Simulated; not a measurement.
# Ni2Se2, PBE: a self-consistent calculation at fixed positions

Program: an electronic-structure code (development build), plane waves with its own PAW datasets. The cell is a crystal's, with a point defect. It was generated, and needn't be a real material.

## Input

Lengths are in Å, energies in eV and positions fractional. Keys for the starting density, mixing and convergence are left out.

```yaml
crystal:
  lattice:
    - [1.881132, 3.213044, 0.008786]
    - [-1.854563, 3.197705, 0.00539]
    - [0.004946, 0.011919, 5.436697]
  atoms:
    - { symbol: Ni, position: [0.021953, 0.012543, 0.99922] }
    - { symbol: Se, position: [0.971911, 0.004071, 0.510081] }
    - { symbol: Ni, position: [0.406025, 0.306628, 0.265124] }
    - { symbol: Se, position: [0.685008, 0.6746, 0.736572] }
kpoints:
  mp_grid: { grid: [6, 6, 4], shift: [0.5, 0.0, 0.0] }
magnetization:
  spin_polarized: false
scf:
  occupations: { method: fermi_dirac }
  lower_state_search: "off"
hamiltonian:
  pseudopotentials: { kind: paw }
  xc: pbe
basis:
  ecutwfc: 420
```

## Result

- Free energy: -22615.0487 eV per cell, -5653.7622 eV per atom (its zero depends on the PAW datasets)
- Energy extrapolated to zero smearing: -22614.9921 eV per cell
- Valence electrons: 68
- k-points at the start of the run: 72
- Spin: not polarised

Electrons near each atom are the smooth valence density's integral over a sphere (radii in Å: Ni 1.38, Se 1.40). The spheres may overlap, only waves up to 11 Å⁻¹ are summed, and the values aren't ionic charges.

| Atom | Electrons |
|---|---|
| Ni 1 | 17.52 |
| Se 2 | 15.37 |
| Ni 3 | 17.58 |
| Se 4 | 15.24 |

Long-wave Fourier components of the smooth valence density, as its integral over the cell times exp(-iG·r), in electrons:

| h k l | d, Å | Re | Im |
|---|---|---|---|
| 0 0 1 | 5.437 | -0.23 | -1.47 |
| 1 0 0 | 3.239 | 8.83 | 2.63 |
| 0 1 0 | 3.216 | 15.2 | -4.52 |
| 1 1 0 | 3.205 | 14.4 | 3.62 |
| 1 0 1 | 2.787 | -12.5 | 3.83 |
| 1 0 -1 | 2.778 | 21.0 | -11.2 |
| 0 1 1 | 2.769 | -17.6 | 0.20 |
| 0 1 -1 | 2.767 | 24.9 | -0.94 |
| 1 1 1 | 2.766 | 23.9 | -7.67 |
| 1 1 -1 | 2.756 | -17.0 | -2.10 |
| 0 0 2 | 2.718 | 0.33 | -0.36 |
| 1 0 2 | 2.086 | 33.3 | -3.58 |
| 1 0 -2 | 2.078 | 28.0 | 0.61 |
| 1 1 2 | 2.078 | 23.0 | -5.80 |

This state isn't known to be the ground state.
